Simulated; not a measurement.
# Ge8O15N, r2SCAN: a self-consistent calculation at fixed positions

Program: an electronic-structure code (development build), plane waves with its own PAW datasets. The cell is a crystal's, with a point defect. It was generated, and needn't be a real material.

## Input

Lengths are in Å, energies in eV and positions fractional. Keys for the starting density, mixing and convergence are left out.

```yaml
crystal:
  lattice:
    - [4.41557252, 4.41557252, 0.0]
    - [-4.41557252, 4.41557252, 0.0]
    - [0.0, 0.0, 5.82855572]
  atoms:
    - { symbol: Ge, position: [0.0, 0.0, 0.0] }
    - { symbol: Ge, position: [0.0, 0.0, 0.5] }
    - { symbol: Ge, position: [0.5, 0.5, 0.0] }
    - { symbol: Ge, position: [0.5, 0.5, 0.5] }
    - { symbol: Ge, position: [0.5, 0.0, 0.25] }
    - { symbol: Ge, position: [0.5, 0.0, 0.75] }
    - { symbol: Ge, position: [0.0, 0.5, 0.25] }
    - { symbol: Ge, position: [0.0, 0.5, 0.75] }
    - { symbol: O, position: [0.304, 0.0, 0.0] }
    - { symbol: O, position: [0.304, 0.0, 0.5] }
    - { symbol: O, position: [0.804, 0.5, 0.0] }
    - { symbol: O, position: [0.804, 0.5, 0.5] }
    - { symbol: O, position: [0.696, 0.0, 0.0] }
    - { symbol: O, position: [0.696, 0.0, 0.5] }
    - { symbol: O, position: [0.196, 0.5, 0.0] }
    - { symbol: O, position: [0.196, 0.5, 0.5] }
    - { symbol: O, position: [0.5, 0.696, 0.25] }
    - { symbol: O, position: [0.5, 0.696, 0.75] }
    - { symbol: O, position: [0.0, 0.196, 0.25] }
    - { symbol: O, position: [0.0, 0.196, 0.75] }
    - { symbol: O, position: [0.5, 0.304, 0.25] }
    - { symbol: O, position: [0.5, 0.304, 0.75] }
    - { symbol: O, position: [0.0, 0.804, 0.25] }
    - { symbol: "N", position: [0.0, 0.804, 0.75], spin: -1.0 }
kpoints:
  mp_grid: { grid: [3, 3, 3], shift: [0.0, 0.0, 0.5] }
magnetization:
  spin_polarized: true
scf:
  occupations: { method: fermi_dirac }
  lower_state_search: "off"
hamiltonian:
  pseudopotentials: { kind: paw }
  xc: r2scan
basis:
  ecutwfc: 500
```

## Result

- Free energy: -43336.9619 eV per cell, -1805.7067 eV per atom (its zero depends on the PAW datasets)
- Valence electrons: 207
- Spin: collinear

Electrons near each atom are the smooth valence density's integral over a sphere (radii in Å: Ge 1.40, O 0.95, N 1.02). The spheres may overlap, only waves up to 11 Å⁻¹ are summed, and the values aren't ionic charges. The spin moments are the program's own, from other spheres that don't overlap.

| Atom | Electrons | Spin moment, μB |
|---|---|---|
| Ge 1 | 14.38 | 0.01 |
| Ge 2 | 14.38 | 0.01 |
| Ge 3 | 14.31 | 0.00 |
| Ge 4 | 14.31 | 0.00 |
| Ge 5 | 14.30 | 0.00 |
| Ge 6 | 14.31 | 0.00 |
| Ge 7 | 14.30 | 0.00 |
| Ge 8 | 14.38 | 0.01 |
| O 9 | 5.85 | -0.02 |
| O 10 | 5.85 | -0.02 |
| O 11 | 5.85 | -0.01 |
| O 12 | 5.85 | -0.01 |
| O 13 | 5.85 | -0.02 |
| O 14 | 5.85 | -0.02 |
| O 15 | 5.85 | -0.01 |
| O 16 | 5.85 | -0.01 |
| O 17 | 5.85 | 0.00 |
| O 18 | 5.85 | 0.00 |
| O 19 | 5.84 | 0.00 |
| O 20 | 5.85 | -0.01 |
| O 21 | 5.85 | -0.01 |
| O 22 | 5.85 | 0.00 |
| O 23 | 5.85 | 0.01 |
| N 24 | 4.94 | -0.65 |

Long-wave Fourier components of the smooth valence density, as its integral over the cell times exp(-iG·r), in electrons:

| h k l | d, Å | Re | Im |
|---|---|---|---|
| 0 1 0 | 6.245 | -0.36 | -1.01 |
| 1 0 0 | 6.245 | -1.00 | 0.00 |
| 0 0 1 | 5.829 | 0.00 | -1.08 |
| 1 1 0 | 4.416 | -0.34 | -1.00 |
| 1 -1 0 | 4.416 | -0.34 | 1.00 |
| 0 1 1 | 4.261 | 1.09 | -0.38 |
| 0 1 -1 | 4.261 | -1.09 | 0.38 |
| 1 0 1 | 4.261 | 0.00 | -1.07 |
| 1 0 -1 | 4.261 | 0.00 | 1.07 |
| 1 1 1 | 3.520 | 1.04 | -0.38 |
| 1 1 -1 | 3.520 | -1.04 | 0.38 |
| 1 -1 1 | 3.520 | -1.04 | -0.38 |
| 1 -1 -1 | 3.520 | 1.04 | 0.38 |
| 0 2 0 | 3.122 | 85.8 | -0.71 |

This state isn't known to be the ground state.
